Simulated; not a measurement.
# Cs2N2O6, PBE: a self-consistent calculation at fixed positions

Program: an electronic-structure code (development build), plane waves with its own PAW datasets. The cell is disordered. It was generated, and needn't be a real material.

## Input

Lengths are in Å, energies in eV and positions fractional. Keys for the starting density, mixing and convergence are left out.

```yaml
crystal:
  lattice:
    - [5.392824, -1.303565, 0.562668]
    - [-0.217807, 6.059613, 0.964086]
    - [-0.124962, 0.872925, 5.232716]
  atoms:
    - { symbol: Cs, position: [0.690283, 0.668621, 0.527994] }
    - { symbol: Cs, position: [0.92303, 0.313999, 0.139449] }
    - { symbol: "N", position: [0.975055, 0.960072, 0.902279] }
    - { symbol: "N", position: [0.604064, 0.876926, 0.981415] }
    - { symbol: O, position: [0.291087, 0.733619, 0.820745] }
    - { symbol: O, position: [0.079346, 0.251085, 0.653606] }
    - { symbol: O, position: [0.172209, 0.556815, 0.609371] }
    - { symbol: O, position: [0.223566, 0.999796, 0.645668] }
    - { symbol: O, position: [0.162959, 0.794642, 0.103886] }
    - { symbol: O, position: [0.443982, 0.475812, 0.058608] }
kpoints:
  mp_grid: { grid: [4, 3, 4], shift: [0.0, 0.0, 0.5] }
magnetization:
  spin_polarized: false
scf:
  occupations: { method: fermi_dirac }
  lower_state_search: "off"
hamiltonian:
  pseudopotentials: { kind: paw }
  xc: pbe
basis:
  ecutwfc: 420
```

## Result

- Free energy: -15487.5861 eV per cell, -1548.7586 eV per atom (its zero depends on the PAW datasets)
- Energy extrapolated to zero smearing: -15487.4647 eV per cell
- Valence electrons: 64
- k-points at the start of the run: 24
- Spin: not polarised

Electrons near each atom are the smooth valence density's integral over a sphere (radii in Å: Cs 1.40, N 1.02, O 0.95). The spheres may overlap, only waves up to 11 Å⁻¹ are summed, and the values aren't ionic charges.

| Atom | Electrons |
|---|---|
| Cs 1 | 6.75 |
| Cs 2 | 6.76 |
| N 3 | 4.34 |
| N 4 | 4.16 |
| O 5 | 5.27 |
| O 6 | 5.34 |
| O 7 | 5.32 |
| O 8 | 5.31 |
| O 9 | 5.29 |
| O 10 | 5.28 |

Long-wave Fourier components of the smooth valence density, as the integral over the cell of the density times exp(-iG·r), in electrons:

| h k l | d, Å | Re | Im |
|---|---|---|---|
| 0 1 0 | 5.595 | -2.55 | 10.1 |
| 1 0 0 | 5.356 | 8.40 | -12.5 |
| 0 0 1 | 4.990 | 6.71 | 10.9 |
| 0 1 1 | 4.571 | -0.22 | 8.00 |
| 1 -1 0 | 4.546 | 0.93 | 8.29 |
| 1 0 1 | 3.909 | 6.33 | 3.77 |
| 1 -1 -1 | 3.679 | 0.38 | 0.71 |
| 1 0 -1 | 3.438 | -12.8 | -2.19 |
| 1 1 0 | 3.426 | 8.47 | -6.92 |
| 1 1 1 | 3.305 | 15.0 | 4.25 |
| 0 1 -1 | 3.221 | 5.49 | -0.22 |
| 1 -1 1 | 3.112 | -4.84 | 2.89 |
| 0 2 1 | 2.893 | 4.26 | 14.2 |
| 1 -2 0 | 2.819 | -2.95 | -1.53 |

This state isn't known to be the ground state.
